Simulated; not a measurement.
# Cs2NiF6Na, r2SCAN: a self-consistent calculation at fixed positions

Program: an electronic-structure code (development build), plane waves with its own PAW datasets. The cell is a known structure type with other elements put in, at an estimated volume. It was generated, and needn't be a real material.

## Input

Lengths are in Å, energies in eV and positions fractional. Keys for the starting density, mixing and convergence are left out.

```yaml
crystal:
  lattice:
    - [0.0, 4.31032696, 4.31032696]
    - [4.31032696, 0.0, 4.31032696]
    - [4.31032696, 4.31032696, 0.0]
  atoms:
    - { symbol: Cs, position: [0.25, 0.25, 0.25] }
    - { symbol: Cs, position: [0.75, 0.75, 0.75] }
    - { symbol: Ni, position: [0.0, 0.0, 0.0] }
    - { symbol: F, position: [0.7769, 0.2231, 0.2231] }
    - { symbol: F, position: [0.2231, 0.7769, 0.2231] }
    - { symbol: F, position: [0.2231, 0.7769, 0.7769] }
    - { symbol: F, position: [0.7769, 0.2231, 0.7769] }
    - { symbol: F, position: [0.2231, 0.2231, 0.7769] }
    - { symbol: F, position: [0.7769, 0.7769, 0.2231] }
    - { symbol: Na, position: [0.5, 0.5, 0.5] }
kpoints:
  mp_grid: { grid: [4, 4, 4], shift: [0.0, 0.0, 0.0] }
magnetization:
  spin_polarized: false
scf:
  occupations: { method: fermi_dirac }
  lower_state_search: "off"
hamiltonian:
  pseudopotentials: { kind: paw }
  xc: r2scan
basis:
  ecutwfc: 500
```

## Result

- Free energy: -23572.9656 eV per cell, -2357.2966 eV per atom (its zero depends on the PAW datasets)
- Energy extrapolated to zero smearing: -23572.8612 eV per cell
- Valence electrons: 87
- k-points at the start of the run: 8
- Spin: not polarised

Electrons near each atom are the smooth valence density's integral over a sphere (radii in Å: Cs 1.40, Ni 1.38, F 0.96, Na 1.40). The spheres may overlap, only waves up to 11 Å⁻¹ are summed, and the values aren't ionic charges.

| Atom | Electrons |
|---|---|
| Cs 1 | 6.75 |
| Cs 2 | 6.75 |
| Ni 3 | 18.17 |
| F 4 | 6.71 |
| F 5 | 6.71 |
| F 6 | 6.71 |
| F 7 | 6.71 |
| F 8 | 6.71 |
| F 9 | 6.71 |
| Na 10 | 8.24 |

Long-wave Fourier components of the smooth valence density, as the integral over the cell of the density times exp(-iG·r), in electrons:

| h k l | d, Å | Re | Im |
|---|---|---|---|
| 0 0 1 | 4.977 | 14.6 | 0.00 |
| 0 1 0 | 4.977 | 14.6 | 0.00 |
| 1 0 0 | 4.977 | 14.6 | 0.00 |
| 1 1 1 | 4.977 | 14.6 | 0.00 |
| 0 1 1 | 4.310 | 25.7 | 0.00 |
| 1 0 1 | 4.310 | 25.7 | 0.00 |
| 1 1 0 | 4.310 | 25.7 | 0.00 |
| 0 1 -1 | 3.048 | 16.4 | 0.00 |
| 1 0 -1 | 3.048 | 16.4 | 0.00 |
| 1 1 2 | 3.048 | 16.4 | 0.00 |
| 1 2 1 | 3.048 | 16.4 | 0.00 |
| 1 -1 0 | 3.048 | 16.4 | 0.00 |
| 2 1 1 | 3.048 | 16.4 | 0.00 |
| 1 1 -1 | 2.599 | 4.62 | 0.00 |

This state isn't known to be the ground state. Spin polarisation was switched off, and a magnetic state may lie much lower.
